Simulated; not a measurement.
# As4S7Na4, PBE: a self-consistent calculation at fixed positions

Program: an electronic-structure code (development build), plane waves with its own PAW datasets. The cell is a crystal's, with a point defect. It was generated, and needn't be a real material.

## Input

Lengths are in Å, energies in eV and positions fractional. Keys for the starting density, mixing and convergence are left out.

```yaml
crystal:
  lattice:
    - [5.845907, -0.06157, 0.007304]
    - [-0.118639, 10.988789, 0.269902]
    - [-0.279502, 0.136204, 5.680939]
  atoms:
    - { symbol: As, position: [0.47702, 0.155399, 0.768665] }
    - { symbol: As, position: [0.573113, 0.634605, 0.724101] }
    - { symbol: As, position: [0.533643, 0.853996, 0.218249] }
    - { symbol: As, position: [0.462936, 0.371945, 0.305606] }
    - { symbol: S, position: [0.539116, 0.153972, 0.367905] }
    - { symbol: S, position: [0.499803, 0.665672, 0.087814] }
    - { symbol: S, position: [0.476287, 0.843979, 0.640462] }
    - { symbol: S, position: [0.52342, 0.311153, 0.876488] }
    - { symbol: Na, position: [0.970501, 0.119835, 0.275007] }
    - { symbol: Na, position: [0.993327, 0.634875, 0.229191] }
    - { symbol: Na, position: [0.971648, 0.890057, 0.76552] }
    - { symbol: Na, position: [0.001247, 0.367023, 0.771788] }
    - { symbol: S, position: [0.141519, 0.385826, 0.303754] }
    - { symbol: S, position: [0.936642, 0.906062, 0.229303] }
    - { symbol: S, position: [0.87717, 0.624069, 0.729037] }
kpoints:
  mp_grid: { grid: [3, 2, 3], shift: [0.5, 0.0, 0.0] }
magnetization:
  spin_polarized: false
scf:
  occupations: { method: fermi_dirac }
  lower_state_search: "off"
hamiltonian:
  pseudopotentials: { kind: paw }
  xc: pbe
basis:
  ecutwfc: 420
```

## Result

- Free energy: -31686.1329 eV per cell, -2112.4089 eV per atom (its zero depends on the PAW datasets)
- Energy extrapolated to zero smearing: -31686.0221 eV per cell
- Valence electrons: 138
- k-points at the start of the run: 10
- Spin: not polarised

Electrons near each atom are the smooth valence density's integral over a sphere (radii in Å: As 1.40, S 1.32, Na 1.40). The spheres may overlap, only waves up to 11 Å⁻¹ are summed, and the values aren't ionic charges.

| Atom | Electrons |
|---|---|
| As 1 | 14.60 |
| As 2 | 14.95 |
| As 3 | 13.94 |
| As 4 | 14.44 |
| S 5 | 5.31 |
| S 6 | 5.53 |
| S 7 | 5.26 |
| S 8 | 5.85 |
| Na 9 | 8.38 |
| Na 10 | 8.22 |
| Na 11 | 8.23 |
| Na 12 | 8.20 |
| S 13 | 5.77 |
| S 14 | 5.31 |
| S 15 | 6.10 |

Long-wave Fourier components of the smooth valence density, as the integral over the cell of the density times exp(-iG·r), in electrons:

| h k l | d, Å | Re | Im |
|---|---|---|---|
| 0 1 0 | 10.978 | -3.39 | 2.67 |
| 1 0 0 | 5.838 | -27.0 | 9.52 |
| 0 0 1 | 5.676 | -1.24 | -2.72 |
| 0 2 0 | 5.489 | -16.5 | 3.95 |
| 1 -1 0 | 5.196 | 14.3 | -1.09 |
| 0 1 1 | 5.144 | 0.19 | 1.10 |
| 1 1 0 | 5.115 | -12.9 | 6.55 |
| 0 1 -1 | 4.946 | 1.21 | 8.83 |
| 1 0 -1 | 4.169 | 8.25 | 5.49 |
| 0 2 1 | 4.044 | 14.8 | -4.61 |
| 1 -2 0 | 4.037 | 8.56 | -2.99 |
| 1 0 1 | 3.977 | -4.58 | -2.74 |
| 1 -1 -1 | 3.962 | -17.6 | 1.29 |
| 1 2 0 | 3.962 | 27.3 | 1.96 |

This state isn't known to be the ground state.
